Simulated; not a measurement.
# Hg2Pb2Ba2, PBE: a self-consistent calculation at fixed positions

Program: an electronic-structure code (development build), plane waves with its own PAW datasets. The cell is a known structure type with other elements put in, then strained and with its atoms displaced. It was generated, and needn't be a real material.

## Input

Lengths are in Å, energies in eV and positions fractional. Keys for the starting density, mixing and convergence are left out.

```yaml
crystal:
  lattice:
    - [5.238086, -0.020494, -0.039261]
    - [-2.636791, 4.454619, 0.04214]
    - [-0.079504, 0.052634, 9.91548]
  atoms:
    - { symbol: Hg, position: [0.353078, 0.672798, 0.746179] }
    - { symbol: Hg, position: [0.670582, 0.339218, 0.233458] }
    - { symbol: Pb, position: [0.333624, 0.667149, 0.248309] }
    - { symbol: Pb, position: [0.691969, 0.35192, 0.749418] }
    - { symbol: Ba, position: [0.020148, 0.020264, 0.004501] }
    - { symbol: Ba, position: [0.016376, 0.002627, 0.49519] }
kpoints:
  mp_grid: { grid: [4, 4, 2], shift: [0.0, 0.0, 0.0] }
magnetization:
  spin_polarized: false
scf:
  occupations: { method: gaussian, width: 0.0741 }
  lower_state_search: "off"
hamiltonian:
  pseudopotentials: { kind: paw }
  xc: pbe
basis:
  ecutwfc: 420
```

## Result

- Free energy: -63341.6558 eV per cell, -10556.9426 eV per atom (its zero depends on the PAW datasets)
- Energy extrapolated to zero smearing: -63341.6533 eV per cell
- Valence electrons: 88
- k-points at the start of the run: 20
- Spin: not polarised

Electrons near each atom are the smooth valence density's integral over a sphere (radii in Å: Hg 1.40, Pb 1.40, Ba 1.40). The spheres may overlap, only waves up to 11 Å⁻¹ are summed, and the values aren't ionic charges.

| Atom | Electrons |
|---|---|
| Hg 1 | 18.56 |
| Hg 2 | 18.57 |
| Pb 3 | 12.07 |
| Pb 4 | 12.06 |
| Ba 5 | 7.32 |
| Ba 6 | 7.31 |

Long-wave Fourier components of the smooth valence density, as the integral over the cell of the density times exp(-iG·r), in electrons:

| h k l | d, Å | Re | Im |
|---|---|---|---|
| 0 0 1 | 9.914 | 1.62 | -0.42 |
| 0 0 2 | 4.957 | -41.9 | -4.53 |
| 1 -1 0 | 4.528 | -13.9 | 0.27 |
| 1 0 0 | 4.497 | -14.8 | 0.68 |
| 0 1 0 | 4.444 | -15.9 | 0.47 |
| 1 -1 -1 | 4.148 | 9.84 | -1.46 |
| 1 0 -1 | 4.108 | -8.52 | 2.29 |
| 1 -1 1 | 4.090 | -11.1 | -0.85 |
| 1 0 1 | 4.083 | 7.35 | 0.62 |
| 0 1 1 | 4.071 | -10.9 | -2.46 |
| 0 1 -1 | 4.040 | 9.38 | -1.82 |
| 1 -1 -2 | 3.374 | 31.0 | -3.02 |
| 1 0 -2 | 3.344 | 27.9 | -4.20 |
| 0 1 2 | 3.326 | 28.7 | 0.07 |

This state isn't known to be the ground state.
